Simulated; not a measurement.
# K3Se2, a composed functional: a self-consistent calculation at fixed positions

Program: an electronic-structure code (development build), plane waves with its own PAW datasets. The cell is a crystal's, with a point defect. It was generated, and needn't be a real material.

## Input

Lengths are in Å, energies in eV and positions fractional. Keys for the starting density, mixing and convergence are left out.

```yaml
crystal:
  lattice:
    - [-3.830184, 7.542588, 3.680143]
    - [3.970586, -0.067942, 3.956429]
    - [3.867864, 3.772744, 0.03478]
  atoms:
    - { symbol: K, position: [0.088757, 0.298964, 0.267242] }
    - { symbol: K, position: [0.666957, 0.866461, 0.256138] }
    - { symbol: K, position: [0.874907, 0.636263, 0.774704] }
    - { symbol: Se, position: [0.994731, 0.00413, 0.971339] }
    - { symbol: Se, position: [0.491915, 0.459376, 0.030401] }
kpoints:
  mp_grid: { grid: [2, 4, 4], shift: [0.0, 0.0, 0.0] }
magnetization:
  spin_polarized: false
scf:
  occupations: { method: cold, width: 0.0125 }
  lower_state_search: "off"
hamiltonian:
  pseudopotentials: { kind: paw }
  xc: { exchange: slater, correlation: vwn5 }
basis:
  ecutwfc: 420
```

## Result

- Free energy: -15259.3842 eV per cell, -3051.8768 eV per atom (its zero depends on the PAW datasets)
- Energy extrapolated to zero smearing: -15259.3838 eV per cell
- Valence electrons: 59
- k-points at the start of the run: 20
- Spin: not polarised

Electrons near each atom are the smooth valence density's integral over a sphere (radii in Å: K 1.40, Se 1.40). The spheres may overlap, only waves up to 11 Å⁻¹ are summed, and the values aren't ionic charges.

| Atom | Electrons |
|---|---|
| K 1 | 7.85 |
| K 2 | 7.85 |
| K 3 | 7.85 |
| Se 4 | 14.99 |
| Se 5 | 14.75 |

Long-wave Fourier components of the smooth valence density, as its integral over the cell times exp(-iG·r), in electrons:

| h k l | d, Å | Re | Im |
|---|---|---|---|
| 1 0 0 | 8.697 | 8.62 | 8.17 |
| 0 1 0 | 4.752 | -1.38 | -0.09 |
| 0 1 1 | 4.704 | -7.01 | -4.32 |
| 1 0 1 | 4.593 | -2.19 | 8.03 |
| 1 -1 0 | 4.560 | 31.0 | 4.17 |
| 1 1 1 | 4.453 | 23.0 | 9.42 |
| 0 0 1 | 4.403 | 26.4 | -6.64 |
| 2 0 0 | 4.349 | 26.1 | -2.65 |
| 1 -1 -1 | 3.881 | 7.27 | -0.54 |
| 1 1 0 | 3.866 | 7.93 | 1.59 |
| 2 0 1 | 3.788 | 7.79 | 4.04 |
| 2 -1 0 | 3.572 | 3.15 | 2.16 |
| 2 1 1 | 3.490 | -2.70 | 0.14 |
| 1 0 -1 | 3.489 | 2.59 | -5.70 |

This state isn't known to be the ground state.
